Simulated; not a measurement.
# Te, PBE: a self-consistent calculation at fixed positions

Program: an electronic-structure code (development build), plane waves with its own PAW datasets. The system is an isolated atom, molecule or cluster in a periodic box.

## Input

Lengths are in Å, energies in eV and positions fractional. Keys for the starting density, mixing and convergence are left out.

```yaml
crystal:
  lattice:
    - [9.751565, 0.0, 0.0]
    - [0.0, 11.949186, 0.0]
    - [0.0, 0.0, 8.62079]
  atoms:
    - { symbol: Te, position: [0.053465, 0.369755, 0.894369] }
kpoints:
  mp_grid: { grid: [1, 1, 1], shift: [0.0, 0.0, 0.0] }
magnetization:
  spin_polarized: false
scf:
  occupations: { method: fermi_dirac }
  lower_state_search: "off"
hamiltonian:
  pseudopotentials: { kind: paw }
  xc: pbe
basis:
  ecutwfc: 420
```

## Result

- Free energy: -6977.2036 eV per cell, -6977.2036 eV per atom (its zero depends on the PAW datasets)
- Energy extrapolated to zero smearing: -6977.0126 eV per cell
- Valence electrons: 16
- k-points at the start of the run: 1
- Spin: not polarised

Electrons near each atom are the smooth valence density's integral over a sphere (radii in Å: Te 1.40). The spheres may overlap, only waves up to 11 Å⁻¹ are summed, and the values aren't ionic charges.

| Atom | Electrons |
|---|---|
| Te 1 | 13.81 |

Long-wave Fourier components of the smooth valence density, as its integral over the cell times exp(-iG·r), in electrons:

| h k l | d, Å | Re | Im |
|---|---|---|---|
| 0 1 0 | 11.949 | -10.5 | -11.2 |
| 1 0 0 | 9.752 | 14.2 | -4.95 |
| 0 0 1 | 8.621 | 11.6 | 9.09 |
| 1 1 0 | 7.555 | -12.8 | -6.69 |
| 1 -1 0 | 7.555 | -5.83 | 13.2 |
| 0 1 1 | 6.991 | -1.26 | -14.1 |
| 0 1 -1 | 6.991 | -14.0 | -2.18 |
| 1 0 1 | 6.459 | 13.2 | 4.48 |
| 1 0 -1 | 6.459 | 7.52 | -11.7 |
| 0 2 0 | 5.975 | -0.90 | 13.6 |
| 1 1 1 | 5.682 | -5.52 | -12.2 |
| 1 1 -1 | 5.682 | -13.2 | 2.41 |
| 1 -1 1 | 5.682 | -11.8 | 6.31 |
| 1 -1 -1 | 5.682 | 3.28 | 13.0 |

This state isn't known to be the ground state.
